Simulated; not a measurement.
# Mo2O12Co2Sr3, PBE: a self-consistent calculation at fixed positions

Program: an electronic-structure code (development build), plane waves with its own PAW datasets. The cell is a crystal's, with a point defect. It was generated, and needn't be a real material.

## Input

Lengths are in Å, energies in eV and positions fractional. Keys for the starting density, mixing and convergence are left out.

```yaml
crystal:
  lattice:
    - [-4.021519, -0.110148, 4.07855]
    - [3.860034, -0.019671, 3.917065]
    - [0.090478, 8.295122, -0.129819]
  atoms:
    - { symbol: Mo, position: [0.007155, 0.004056, 0.017955] }
    - { symbol: Mo, position: [0.477543, 0.482334, 0.473457] }
    - { symbol: O, position: [0.241944, 0.722479, 0.514599] }
    - { symbol: O, position: [0.748103, 0.210014, 0.97832] }
    - { symbol: O, position: [0.006132, 0.037401, 0.265657] }
    - { symbol: O, position: [0.481469, 0.520843, 0.734585] }
    - { symbol: O, position: [0.266867, 0.782142, 0.011548] }
    - { symbol: O, position: [0.747288, 0.260548, 0.490545] }
    - { symbol: O, position: [0.989105, 0.989281, 0.74653] }
    - { symbol: O, position: [0.471311, 0.494221, 0.264715] }
    - { symbol: O, position: [0.240059, 0.211464, 0.014464] }
    - { symbol: O, position: [0.748662, 0.726575, 0.510927] }
    - { symbol: O, position: [0.230118, 0.214289, 0.547644] }
    - { symbol: O, position: [0.758605, 0.764941, 0.002493] }
    - { symbol: Co, position: [0.006112, 0.988466, 0.499083] }
    - { symbol: Co, position: [0.510688, 0.498173, 0.96163] }
    - { symbol: Sr, position: [0.004641, 0.48774, 0.279643] }
    - { symbol: Sr, position: [0.448711, 0.000451, 0.707916] }
    - { symbol: Sr, position: [0.005482, 0.500389, 0.76899] }
kpoints:
  mp_grid: { grid: [3, 4, 2], shift: [0.0, 0.0, 0.0] }
magnetization:
  spin_polarized: false
scf:
  occupations: { method: fermi_dirac }
  lower_state_search: "off"
hamiltonian:
  pseudopotentials: { kind: paw }
  xc: pbe
total_charge: -1
basis:
  ecutwfc: 420
```

## Result

- Free energy: -37601.3080 eV per cell, -1979.0162 eV per atom (its zero depends on the PAW datasets)
- Energy extrapolated to zero smearing: -37601.1798 eV per cell
- Valence electrons: 165
- k-points at the start of the run: 14
- Spin: not polarised

Electrons near each atom are the smooth valence density's integral over a sphere (radii in Å: Mo 1.40, O 0.95, Co 1.39, Sr 1.40). The spheres may overlap, only waves up to 11 Å⁻¹ are summed, and the values aren't ionic charges.

| Atom | Electrons |
|---|---|
| Mo 1 | 13.70 |
| Mo 2 | 13.55 |
| O 3 | 5.73 |
| O 4 | 5.68 |
| O 5 | 5.65 |
| O 6 | 5.66 |
| O 7 | 5.64 |
| O 8 | 5.65 |
| O 9 | 5.62 |
| O 10 | 5.73 |
| O 11 | 5.73 |
| O 12 | 5.61 |
| O 13 | 5.74 |
| O 14 | 5.64 |
| Co 15 | 17.22 |
| Co 16 | 16.60 |
| Sr 17 | 8.05 |
| Sr 18 | 8.21 |
| Sr 19 | 8.02 |

Long-wave Fourier components of the smooth valence density, as its integral over the cell times exp(-iG·r), in electrons:

| h k l | d, Å | Re | Im |
|---|---|---|---|
| 0 0 1 | 8.290 | -4.82 | 10.9 |
| 1 0 0 | 5.724 | 9.09 | -5.90 |
| 0 1 0 | 5.499 | -3.83 | -1.28 |
| 1 0 -1 | 4.796 | -8.67 | 12.1 |
| 1 0 1 | 4.629 | -6.39 | -6.06 |
| 0 1 -1 | 4.596 | -2.08 | -3.81 |
| 0 1 1 | 4.569 | -6.36 | 3.56 |
| 0 0 2 | 4.145 | 47.4 | 4.61 |
| 1 1 0 | 3.994 | 48.8 | -2.99 |
| 1 -1 0 | 3.938 | 48.9 | -1.61 |
| 1 1 -1 | 3.643 | -1.19 | 2.08 |
| 1 -1 -1 | 3.587 | -2.49 | 4.66 |
| 1 1 1 | 3.555 | 0.53 | -7.55 |
| 1 -1 1 | 3.528 | 2.92 | -2.32 |

This state isn't known to be the ground state.
